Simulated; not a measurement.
# Mg4Si4Ce2, PBE: a self-consistent calculation at fixed positions

Program: an electronic-structure code (development build), plane waves with its own PAW datasets. The cell matches entry 1528260 of the Crystallography Open Database, at 0.966 times its volume per atom.

## Input

Lengths are in Å, energies in eV and positions fractional. Keys for the starting density, mixing and convergence are left out.

```yaml
crystal:
  lattice:
    - [4.20110168, 4.20110168, 0.0]
    - [0.0, 4.20110168, 5.69867086]
    - [4.20110168, 0.0, 5.69867086]
  atoms:
    - { symbol: Mg, position: [0.0, 0.5, 0.0] }
    - { symbol: Mg, position: [0.5, 0.0, 0.5] }
    - { symbol: Mg, position: [0.0, 0.0, 0.5] }
    - { symbol: Mg, position: [0.5, 0.5, 0.0] }
    - { symbol: Si, position: [0.38, 0.12, 0.12] }
    - { symbol: Si, position: [0.88, 0.62, 0.62] }
    - { symbol: Si, position: [0.12, 0.38, 0.38] }
    - { symbol: Si, position: [0.62, 0.88, 0.88] }
    - { symbol: Ce, position: [0.0, 0.0, 0.0] }
    - { symbol: Ce, position: [0.5, 0.5, 0.5] }
kpoints:
  mp_grid: { grid: [4, 4, 4], shift: [0.0, 0.0, 0.0] }
magnetization:
  spin_polarized: true
scf:
  occupations: { method: fermi_dirac }
hamiltonian:
  pseudopotentials: { kind: paw }
  xc: pbe
basis:
  ecutwfc: 420
```

## Result

- Free energy: -23392.4780 eV per cell, -2339.2478 eV per atom (its zero depends on the PAW datasets)
- Energy extrapolated to zero smearing: -23392.2642 eV per cell
- Valence electrons: 80
- k-points at the start of the run: 13
- Spin: collinear
- Total spin moment of the cell: about 1.4 μB

Electrons near each atom are the smooth valence density's integral over a sphere (radii in Å: Mg 1.40, Si 1.40, Ce 1.40). The spheres may overlap, only waves up to 11 Å⁻¹ are summed, and the values aren't ionic charges. The spin moments are the program's own, from other spheres that don't overlap.

| Atom | Electrons | Spin moment, μB |
|---|---|---|
| Mg 1 | 9.28 | 0.00 |
| Mg 2 | 9.28 | 0.00 |
| Mg 3 | 9.28 | 0.00 |
| Mg 4 | 9.28 | 0.00 |
| Si 5 | 3.39 | -0.01 |
| Si 6 | 3.39 | -0.01 |
| Si 7 | 3.39 | -0.01 |
| Si 8 | 3.39 | -0.01 |
| Ce 9 | 9.26 | 0.64 |
| Ce 10 | 9.26 | 0.64 |

Long-wave Fourier components of the smooth valence density, as its integral over the cell times exp(-iG·r), in electrons:

| h k l | d, Å | Re | Im |
|---|---|---|---|
| 0 1 1 | 5.699 | -16.8 | 0.00 |
| 1 0 1 | 4.201 | 5.51 | 0.00 |
| 1 1 0 | 4.201 | 5.51 | 0.00 |
| 1 0 -1 | 3.381 | 10.6 | 0.00 |
| 1 1 2 | 3.381 | 10.6 | 0.00 |
| 1 -1 0 | 3.381 | 10.6 | 0.00 |
| 1 2 1 | 3.381 | 10.6 | 0.00 |
| 0 1 -1 | 2.971 | -15.3 | 0.00 |
| 2 1 1 | 2.971 | -15.3 | 0.00 |
| 0 2 2 | 2.849 | 32.0 | 0.00 |
| 0 0 2 | 2.634 | 33.8 | 0.00 |
| 0 2 0 | 2.634 | 33.8 | 0.00 |
| 2 0 0 | 2.634 | 33.8 | 0.00 |
| 2 2 2 | 2.634 | 33.8 | 0.00 |

This state isn't known to be the ground state. An open f shell has many self-consistent states, and a run often ends in a higher one.
